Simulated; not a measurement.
# Rh2LaSi2, a composed functional: a self-consistent calculation at fixed positions

Program: an electronic-structure code (development build), plane waves with its own PAW datasets. The cell is a known structure type with other elements put in, then strained and with its atoms displaced. It was generated, and needn't be a real material.

## Input

Lengths are in Å, energies in eV and positions fractional. Keys for the starting density, mixing and convergence are left out.

```yaml
crystal:
  lattice:
    - [-0.028057, 4.329924, 0.119404]
    - [3.787452, -0.028057, -0.026003]
    - [1.911711, 2.00393, -5.13522]
  atoms:
    - { symbol: Rh, position: [0.741602, 0.255648, 0.501427] }
    - { symbol: Rh, position: [0.241143, 0.746055, 0.50979] }
    - { symbol: La, position: [0.015643, 0.992685, 0.987224] }
    - { symbol: Si, position: [0.376349, 0.320656, 0.257991] }
    - { symbol: Si, position: [0.604862, 0.658934, 0.740814] }
kpoints:
  mp_grid: { grid: [3, 4, 2], shift: [0, 0, 0] }
magnetization:
  spin_polarized: false
scf:
  occupations: { method: fermi_dirac }
hamiltonian:
  pseudopotentials: { kind: paw }
  xc:
    exchange: pbe
    correlation: pbe
    exx: { coeff: 0.138, omega: 0.117 }
basis:
  ecutwfc: 420
```

## Result

The hybrid ran on the mesh above. Its free energy and density were then corrected to a 5×5×4 mesh, by adding the change that a PBE run showed between the two meshes.

- Free energy: -20337.3333 eV per cell, -4067.4667 eV per atom (its zero depends on the PAW datasets)
- Valence electrons: 53
- k-points at the start of the run: 14
- Spin: not polarised

Electrons near each atom are the smooth valence density's integral over a sphere (radii in Å: Rh 1.40, La 1.40, Si 1.40). The spheres may overlap, only waves up to 11 Å⁻¹ are summed, and the values aren't ionic charges.

| Atom | Electrons |
|---|---|
| Rh 1 | 16.66 |
| Rh 2 | 16.70 |
| La 3 | 8.27 |
| Si 4 | 3.95 |
| Si 5 | 4.03 |

Long-wave Fourier components of the smooth valence density, as its integral over the cell times exp(-iG·r), in electrons:

| h k l | d, Å | Re | Im |
|---|---|---|---|
| 0 0 1 | 5.176 | -21.6 | 1.63 |
| 1 0 0 | 4.072 | 3.04 | -0.79 |
| 1 0 1 | 3.913 | 4.13 | -0.26 |
| 0 1 1 | 3.571 | 2.49 | 0.46 |
| 0 1 0 | 3.542 | 2.92 | 0.15 |
| 1 -1 0 | 2.868 | -15.3 | -1.76 |
| 1 1 1 | 2.830 | -15.1 | 0.08 |
| 1 0 -1 | 2.774 | 4.09 | -0.59 |
| 1 0 2 | 2.627 | 3.24 | 0.27 |
| 0 0 2 | 2.588 | 20.1 | -0.85 |
| 0 1 2 | 2.567 | 3.95 | 0.62 |
| 1 -1 -1 | 2.559 | 21.5 | 1.12 |
| 0 1 -1 | 2.535 | 4.81 | 0.00 |
| 1 1 0 | 2.512 | 20.5 | 0.69 |

This state isn't known to be the ground state.
